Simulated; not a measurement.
# MnCo, PBE: a self-consistent calculation at fixed positions

Program: an electronic-structure code (development build), plane waves with its own PAW datasets. The cell is a known structure type with other elements put in, at an estimated volume. It was generated, and needn't be a real material.

## Input

Lengths are in Å, energies in eV and positions fractional. Keys for the starting density, mixing and convergence are left out.

```yaml
crystal:
  lattice:
    - [2.52453831, 0.0, 0.0]
    - [-1.26226916, 2.18631431, 0.0]
    - [0.0, 0.0, 4.08975207]
  atoms:
    - { symbol: Mn, position: [0.333333333, 0.666666667, 0.25], spin: 3.9, spin_axis: [0.0, 0.0, 1.0] }
    - { symbol: Co, position: [0.666666667, 0.333333333, 0.75], spin: 2.6, spin_axis: [0.86603, 0.0, 0.5] }
kpoints:
  mp_grid: { grid: [8, 8, 5], shift: [0.0, 0.0, 0.0] }
magnetization:
  noncollinear: true
  spin_orbit: false
scf:
  occupations: { method: fermi_dirac }
hamiltonian:
  pseudopotentials: { kind: paw }
  xc: pbe
basis:
  ecutwfc: 420
```

## Result

The moments were held by a constraint that the input above leaves out: spin_locking {"lock_directions": true}.

- Free energy: -9024.8524 eV per cell, -4512.4262 eV per atom (its zero depends on the PAW datasets)
- Energy extrapolated to zero smearing: -9024.8027 eV per cell
- Valence electrons: 32
- k-points at the start of the run: 30
- Spin: spinor wavefunctions
- Total spin moment of the cell: about (0.3, 0.0, 0.2) μB

Electrons near each atom are the smooth valence density's integral over a sphere (radii in Å: Mn 1.40, Co 1.39). The spheres may overlap, only waves up to 11 Å⁻¹ are summed, and the values aren't ionic charges. The spin moments are the program's own, under a smooth weight round each atom that overlaps its neighbours', so an atom can show some of a neighbour's spin and they needn't add up to the total.

| Atom | Electrons | Spin moment (x, y, z), μB |
|---|---|---|
| Mn 1 | 14.97 | 0.00, 0.00, 0.00 |
| Co 2 | 17.09 | 0.31, 0.00, 0.18 |

Long-wave Fourier components of the smooth valence density, as its integral over the cell times exp(-iG·r), in electrons:

| h k l | d, Å | Re | Im |
|---|---|---|---|
| 0 0 1 | 4.090 | 0.00 | 2.15 |
| 0 1 0 | 2.186 | -9.16 | -1.86 |
| 1 0 0 | 2.186 | -9.16 | 1.86 |
| 1 -1 0 | 2.186 | -9.16 | -1.86 |
| 0 0 2 | 2.045 | -17.3 | 0.00 |
| 0 1 1 | 1.928 | 14.1 | -1.04 |
| 0 1 -1 | 1.928 | -14.1 | 1.04 |
| 1 0 1 | 1.928 | -14.1 | -1.04 |
| 1 0 -1 | 1.928 | 14.1 | 1.04 |
| 1 -1 1 | 1.928 | 14.1 | -1.04 |
| 1 -1 -1 | 1.928 | -14.1 | 1.04 |
| 0 1 2 | 1.493 | 6.08 | 1.63 |
| 0 1 -2 | 1.493 | 6.08 | 1.63 |
| 1 0 2 | 1.493 | 6.08 | -1.63 |
